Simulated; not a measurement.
# Sb2I6, a composed functional: a self-consistent calculation at fixed positions

Program: an electronic-structure code (development build), plane waves with its own PAW datasets. The cell is a slab in vacuum. It was generated, and needn't be a real material.

## Input

Lengths are in Å, energies in eV and positions fractional. Keys for the starting density, mixing and convergence are left out.

```yaml
crystal:
  lattice:
    - [7.321636, 0.0, 0.0]
    - [3.868546, 6.389936, 0.0]
    - [0.0, 0.0, 16.921684]
  atoms:
    - { symbol: Sb, position: [0.966585, 0.002031, 0.227254] }
    - { symbol: Sb, position: [0.655571, 0.70235, 0.194257] }
    - { symbol: I, position: [0.34363, 0.957815, 0.092636] }
    - { symbol: I, position: [0.652923, 0.384824, 0.110631] }
    - { symbol: I, position: [0.0122, 0.662402, 0.10286] }
    - { symbol: I, position: [0.290305, 0.675888, 0.311449] }
    - { symbol: I, position: [0.971214, 0.355599, 0.304216] }
    - { symbol: I, position: [0.662216, 0.011748, 0.307549] }
kpoints:
  mp_grid: { grid: [3, 3, 1], shift: [0.0, 0.5, 0.0] }
magnetization:
  spin_polarized: false
scf:
  occupations: { method: fermi_dirac }
  lower_state_search: "off"
hamiltonian:
  pseudopotentials: { kind: paw }
  xc: { exchange: { b88: 0.84, rpw86: 0.16 }, correlation: pbe }
basis:
  ecutwfc: 420
```

## Result

- Free energy: -58260.0659 eV per cell, -7282.5082 eV per atom (its zero depends on the PAW datasets)
- Energy extrapolated to zero smearing: -58260.0659 eV per cell
- Valence electrons: 132
- k-points at the start of the run: 5
- Spin: not polarised

Electrons near each atom are the smooth valence density's integral over a sphere (radii in Å: Sb 1.40, I 1.40). The spheres may overlap, only waves up to 11 Å⁻¹ are summed, and the values aren't ionic charges.

| Atom | Electrons |
|---|---|
| Sb 1 | 12.99 |
| Sb 2 | 12.98 |
| I 3 | 15.12 |
| I 4 | 15.11 |
| I 5 | 15.05 |
| I 6 | 15.10 |
| I 7 | 15.09 |
| I 8 | 15.17 |

Long-wave Fourier components of the smooth valence density, as its integral over the cell times exp(-iG·r), in electrons:

| h k l | d, Å | Re | Im |
|---|---|---|---|
| 0 0 1 | 16.922 | 29.4 | -105 |
| 0 0 2 | 8.461 | -45.5 | -26.5 |
| 1 1 0 | 6.441 | 8.35 | -8.83 |
| 0 1 0 | 6.390 | 3.38 | 19.3 |
| 1 0 0 | 6.263 | 6.59 | 12.8 |
| 1 1 1 | 6.020 | -6.07 | -16.2 |
| 1 1 -1 | 6.020 | 6.05 | -0.33 |
| 0 1 1 | 5.978 | 12.9 | 5.04 |
| 0 1 -1 | 5.978 | -16.6 | 13.2 |
| 1 0 1 | 5.874 | 10.6 | -5.38 |
| 1 0 -1 | 5.874 | -16.6 | 9.74 |
| 0 0 3 | 5.641 | 7.36 | -2.67 |
| 1 1 2 | 5.125 | -17.7 | 0.28 |
| 1 1 -2 | 5.125 | 4.67 | 1.05 |

This state isn't known to be the ground state.
